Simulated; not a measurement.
# B2Ru3Er, PBE: a self-consistent calculation at fixed positions

Program: an electronic-structure code (development build), plane waves with its own PAW datasets. The cell is strained, with displaced atoms. It was generated, and needn't be a real material.

## Input

Lengths are in Å, energies in eV and positions fractional. Keys for the starting density, mixing and convergence are left out.

```yaml
crystal:
  lattice:
    - [2.667314, 4.623873, 0.001092]
    - [-2.664834, 4.622441, -0.002815]
    - [0.002156, -0.000549, 2.948935]
  atoms:
    - { symbol: B, position: [0.32837, 0.33169, 0.001267] }
    - { symbol: B, position: [0.666982, 0.667257, 0.005589] }
    - { symbol: Ru, position: [0.497552, 0.503448, 0.495273] }
    - { symbol: Ru, position: [0.50104, 0.990109, 0.499623] }
    - { symbol: Ru, position: [0.001626, 0.492548, 0.50853] }
    - { symbol: Er, position: [0.01718, 0.979493, 0.983647] }
kpoints:
  mp_grid: { grid: [4, 4, 6], shift: [0.0, 0.0, 0.0] }
magnetization:
  spin_polarized: false
scf:
  occupations: { method: fermi_dirac }
  lower_state_search: "off"
hamiltonian:
  pseudopotentials: { kind: paw }
  xc: pbe
basis:
  ecutwfc: 420
```

## Result

- Free energy: -30035.9231 eV per cell, -5005.9872 eV per atom (its zero depends on the PAW datasets)
- Energy extrapolated to zero smearing: -30035.6392 eV per cell
- Valence electrons: 76
- k-points at the start of the run: 52
- Spin: not polarised

Electrons near each atom are the smooth valence density's integral over a sphere (radii in Å: B 1.15, Ru 1.40, Er 1.40). The spheres may overlap, only waves up to 11 Å⁻¹ are summed, and the values aren't ionic charges.

| Atom | Electrons |
|---|---|
| B 1 | 3.38 |
| B 2 | 3.46 |
| Ru 3 | 15.74 |
| Ru 4 | 15.77 |
| Ru 5 | 15.78 |
| Er 6 | 20.22 |

Long-wave Fourier components of the smooth valence density, as its integral over the cell times exp(-iG·r), in electrons:

| h k l | d, Å | Re | Im |
|---|---|---|---|
| 1 1 0 | 4.623 | 3.03 | -0.93 |
| 1 0 0 | 4.620 | 3.05 | -2.23 |
| 0 1 0 | 4.618 | 2.96 | 2.80 |
| 0 0 1 | 2.949 | -11.4 | 1.62 |
| 2 1 0 | 2.669 | 6.85 | -0.97 |
| 1 2 0 | 2.668 | 6.79 | 1.97 |
| 1 -1 0 | 2.666 | 6.56 | -1.70 |
| 0 1 -1 | 2.487 | 19.5 | 0.21 |
| 1 0 1 | 2.487 | 19.6 | 0.79 |
| 1 1 -1 | 2.487 | 19.5 | 0.35 |
| 1 1 1 | 2.486 | 19.4 | 1.70 |
| 1 0 -1 | 2.485 | 19.3 | -3.21 |
| 0 1 1 | 2.484 | 19.3 | 2.41 |
| 2 2 0 | 2.312 | 32.5 | 1.69 |

This state isn't known to be the ground state.
